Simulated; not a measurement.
# CaTiBe2O6, a composed functional: a self-consistent calculation at fixed positions

Program: an electronic-structure code (development build), plane waves with its own PAW datasets. The cell is a known structure type with other elements put in, at an estimated volume. It was generated, and needn't be a real material.

## Input

Lengths are in Å, energies in eV and positions fractional. Keys for the starting density, mixing and convergence are left out.

```yaml
crystal:
  lattice:
    - [2.37962826, 4.12163554, 0.0]
    - [-2.37962826, 4.12163554, 0.0]
    - [0.0, -2.74775735, 5.31079771]
  atoms:
    - { symbol: Ca, position: [0.0, 0.0, 0.0] }
    - { symbol: Ti, position: [0.5, 0.5, 0.5] }
    - { symbol: Be, position: [0.2435, 0.2435, 0.7305] }
    - { symbol: Be, position: [0.7565, 0.7565, 0.2695] }
    - { symbol: O, position: [0.4814, 0.9719, 0.732] }
    - { symbol: O, position: [0.2787, 0.4814, 0.732] }
    - { symbol: O, position: [0.9719, 0.2787, 0.732] }
    - { symbol: O, position: [0.5186, 0.0281, 0.268] }
    - { symbol: O, position: [0.7213, 0.5186, 0.268] }
    - { symbol: O, position: [0.0281, 0.7213, 0.268] }
kpoints:
  mp_grid: { grid: [5, 5, 4], shift: [0.0, 0.0, 0.0] }
magnetization:
  spin_polarized: false
scf:
  occupations: { method: fermi_dirac }
  lower_state_search: "off"
hamiltonian:
  pseudopotentials: { kind: paw }
  xc: { exchange: slater, correlation: pbe }
basis:
  ecutwfc: 420
```

## Result

- Free energy: -7628.8149 eV per cell, -762.8815 eV per atom (its zero depends on the PAW datasets)
- Energy extrapolated to zero smearing: -7628.6985 eV per cell
- Valence electrons: 62
- k-points at the start of the run: 51
- Spin: not polarised

Electrons near each atom are the smooth valence density's integral over a sphere (radii in Å: Ca 1.40, Ti 1.40, Be 1.31, O 0.95). The spheres may overlap, only waves up to 11 Å⁻¹ are summed, and the values aren't ionic charges.

| Atom | Electrons |
|---|---|
| Ca 1 | 8.53 |
| Ti 2 | 11.02 |
| Be 3 | 10.19 |
| Be 4 | 10.19 |
| O 5 | 5.77 |
| O 6 | 5.77 |
| O 7 | 5.77 |
| O 8 | 5.77 |
| O 9 | 5.77 |
| O 10 | 5.77 |

Long-wave Fourier components of the smooth valence density, as its integral over the cell times exp(-iG·r), in electrons:

| h k l | d, Å | Re | Im |
|---|---|---|---|
| 0 0 1 | 5.311 | -5.88 | 0.00 |
| 0 1 0 | 3.990 | -3.53 | 0.00 |
| 1 0 0 | 3.990 | -3.53 | 0.00 |
| 1 1 -1 | 3.990 | -3.53 | 0.00 |
| 1 1 0 | 3.661 | 3.90 | 0.00 |
| 0 1 -1 | 3.661 | 3.90 | 0.00 |
| 1 0 -1 | 3.661 | 3.90 | 0.00 |
| 0 1 1 | 2.864 | 21.5 | 0.00 |
| 1 0 1 | 2.864 | 21.5 | 0.00 |
| 1 1 -2 | 2.864 | 21.5 | 0.00 |
| 0 0 2 | 2.655 | -13.4 | 0.00 |
| 0 1 -2 | 2.521 | 1.97 | 0.00 |
| 1 0 -2 | 2.521 | 1.97 | 0.00 |
| 1 1 1 | 2.521 | 1.97 | 0.00 |

This state isn't known to be the ground state.
